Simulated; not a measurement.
# Sr2VTaO6, PBE +U: a self-consistent calculation at fixed positions

Program: an electronic-structure code (development build), plane waves with its own PAW datasets. The cell is a known structure type with other elements put in, at an estimated volume. It was generated, and needn't be a real material.

## Input

Lengths are in Å, energies in eV and positions fractional. Keys for the starting density, mixing and convergence are left out.

```yaml
crystal:
  lattice:
    - [0.0, 5.539781, 0.0]
    - [5.539781, 0.0, 0.0]
    - [2.76989, 2.76989, -3.922231]
  atoms:
    - { symbol: Sr, position: [0.75, 0.25, 0.5], spin: 0.0 }
    - { symbol: Sr, position: [0.25, 0.75, 0.5], spin: 0.0 }
    - { symbol: V, position: [0.0, 0.0, 0.0], spin: 2.0 }
    - { symbol: Ta, position: [0.5, 0.5, 0.0], spin: 0.0 }
    - { symbol: O, position: [0.2499, 0.2499, 0.5002], spin: 0.0 }
    - { symbol: O, position: [0.7501, 0.7501, 0.4998], spin: 0.0 }
    - { symbol: O, position: [0.2327, 0.2671, 0.0], spin: 0.0 }
    - { symbol: O, position: [0.2671, 0.7673, 0.0], spin: 0.0 }
    - { symbol: O, position: [0.7673, 0.7329, 0.0], spin: 0.0 }
    - { symbol: O, position: [0.7329, 0.2327, 0.0], spin: 0.0 }
kpoints:
  mp_grid: { grid: [4, 4, 5], shift: [0.0, 0.0, 0.0] }
magnetization:
  spin_polarized: true
scf:
  occupations: { method: fermi_dirac, width: 0.0338 }
hamiltonian:
  pseudopotentials: { kind: paw }
  xc: pbe
  hubbard:
    projectors: all-electron-ortho-atomic
    sites: [{ species: V, l: d, u_eff: 1.58 }]
    double_counting: amf
basis:
  ecutwfc: 420
```

## Result

- Free energy: -23351.7856 eV per cell, -2335.1786 eV per atom (its zero depends on the PAW datasets)
- Energy extrapolated to zero smearing: -23351.7843 eV per cell
- Valence electrons: 82
- k-points at the start of the run: 42
- Spin: collinear
- Total spin moment of the cell: about 2.0 μB

Electrons near each atom are the smooth valence density's integral over a sphere (radii in Å: Sr 1.40, V 1.40, Ta 1.40, O 0.95). The spheres may overlap, only waves up to 11 Å⁻¹ are summed, and the values aren't ionic charges. The spin moments are the program's own, from other spheres that don't overlap.

| Atom | Electrons | Spin moment, μB |
|---|---|---|
| Sr 1 | 8.07 | 0.00 |
| Sr 2 | 8.07 | 0.00 |
| V 3 | 13.20 | 1.32 |
| Ta 4 | 12.21 | 0.04 |
| O 5 | 5.79 | 0.02 |
| O 6 | 5.79 | 0.02 |
| O 7 | 5.79 | 0.01 |
| O 8 | 5.79 | 0.02 |
| O 9 | 5.79 | 0.01 |
| O 10 | 5.79 | 0.02 |

Eigenvalues of the Hubbard occupation matrices (spin up; spin down):

- V 3 3d: 0.18 0.26 0.26 0.93 0.94; 0.11 0.11 0.14 0.25 0.25

Long-wave Fourier components of the smooth valence density, as its integral over the cell times exp(-iG·r), in electrons:

| h k l | d, Å | Re | Im |
|---|---|---|---|
| 0 1 1 | 4.525 | 1.18 | 0.00 |
| 1 0 1 | 4.525 | 1.20 | 0.00 |
| 0 1 0 | 4.525 | 1.18 | 0.00 |
| 1 0 0 | 4.525 | 1.18 | 0.00 |
| 0 0 1 | 3.922 | 16.2 | 0.00 |
| 1 1 1 | 3.917 | 15.9 | 0.00 |
| 1 -1 0 | 3.917 | 15.9 | 0.00 |
| 1 1 0 | 2.772 | 13.2 | 0.00 |
| 1 1 2 | 2.772 | 13.3 | 0.00 |
| 1 -1 1 | 2.772 | 13.3 | 0.00 |
| 1 -1 -1 | 2.772 | 13.2 | 0.00 |
| 0 2 1 | 2.770 | 13.8 | 0.00 |
| 2 0 1 | 2.770 | 13.9 | 0.00 |
| 0 1 2 | 2.365 | 2.14 | 0.00 |

This state isn't known to be the ground state.
